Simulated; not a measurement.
# O6Ti2Ir2, a composed functional: a self-consistent calculation at fixed positions

Program: an electronic-structure code (development build), plane waves with its own PAW datasets. The cell is a known structure type with other elements put in, at an estimated volume. It was generated, and needn't be a real material.

## Input

Lengths are in Å, energies in eV and positions fractional. Keys for the starting density, mixing and convergence are left out.

```yaml
crystal:
  lattice:
    - [2.356723, -4.543666, 0.0]
    - [0.0, 2.883025, -4.229323]
    - [3.201643, 4.543666, 0.0]
  atoms:
    - { symbol: O, position: [0.49, 0.72, 0.64] }
    - { symbol: O, position: [0.28, 0.13, 0.64] }
    - { symbol: O, position: [0.87, 0.51, 0.64] }
    - { symbol: O, position: [0.51, 0.28, 0.36] }
    - { symbol: O, position: [0.72, 0.87, 0.36] }
    - { symbol: O, position: [0.13, 0.49, 0.36] }
    - { symbol: Ti, position: [0.151, 0.849, 0.453] }
    - { symbol: Ti, position: [0.849, 0.151, 0.547] }
    - { symbol: Ir, position: [0.35, 0.65, 0.05] }
    - { symbol: Ir, position: [0.65, 0.35, 0.95] }
kpoints:
  mp_grid: { grid: [4, 4, 4], shift: [0.0, 0.0, 0.0] }
magnetization:
  spin_polarized: false
scf:
  occupations: { method: cold, width: 0.1935 }
  lower_state_search: "off"
hamiltonian:
  pseudopotentials: { kind: paw }
  xc: { exchange: r2scan, correlation: pbe }
basis:
  ecutwfc: 500
```

## Result

- Free energy: -32305.7267 eV per cell, -3230.5727 eV per atom (its zero depends on the PAW datasets)
- Energy extrapolated to zero smearing: -32305.7121 eV per cell
- Valence electrons: 94
- k-points at the start of the run: 14
- Spin: not polarised

Electrons near each atom are the smooth valence density's integral over a sphere (radii in Å: O 0.95, Ti 1.40, Ir 1.40). The spheres may overlap, only waves up to 11 Å⁻¹ are summed, and the values aren't ionic charges.

| Atom | Electrons |
|---|---|
| O 1 | 5.79 |
| O 2 | 5.79 |
| O 3 | 5.79 |
| O 4 | 5.79 |
| O 5 | 5.79 |
| O 6 | 5.79 |
| Ti 7 | 12.33 |
| Ti 8 | 12.33 |
| Ir 9 | 15.77 |
| Ir 10 | 15.77 |

Long-wave Fourier components of the smooth valence density, as its integral over the cell times exp(-iG·r), in electrons:

| h k l | d, Å | Re | Im |
|---|---|---|---|
| 0 0 1 | 4.708 | -12.9 | 0.00 |
| 1 0 0 | 4.229 | -9.80 | 0.00 |
| 0 1 0 | 4.229 | -9.80 | 0.00 |
| 1 -1 -1 | 4.229 | -9.80 | 0.00 |
| 1 0 -1 | 3.754 | -12.1 | 0.00 |
| 1 -1 0 | 3.754 | -12.1 | 0.00 |
| 0 1 1 | 3.754 | -12.1 | 0.00 |
| 0 1 -1 | 2.762 | -20.7 | 0.00 |
| 1 0 1 | 2.762 | -20.7 | 0.00 |
| 1 -1 -2 | 2.762 | -20.7 | 0.00 |
| 1 1 0 | 2.559 | 18.5 | 0.00 |
| 2 -1 -1 | 2.559 | 18.5 | 0.00 |
| 1 -2 -1 | 2.559 | 18.5 | 0.00 |
| 1 0 -2 | 2.382 | 3.49 | 0.00 |

This state isn't known to be the ground state.
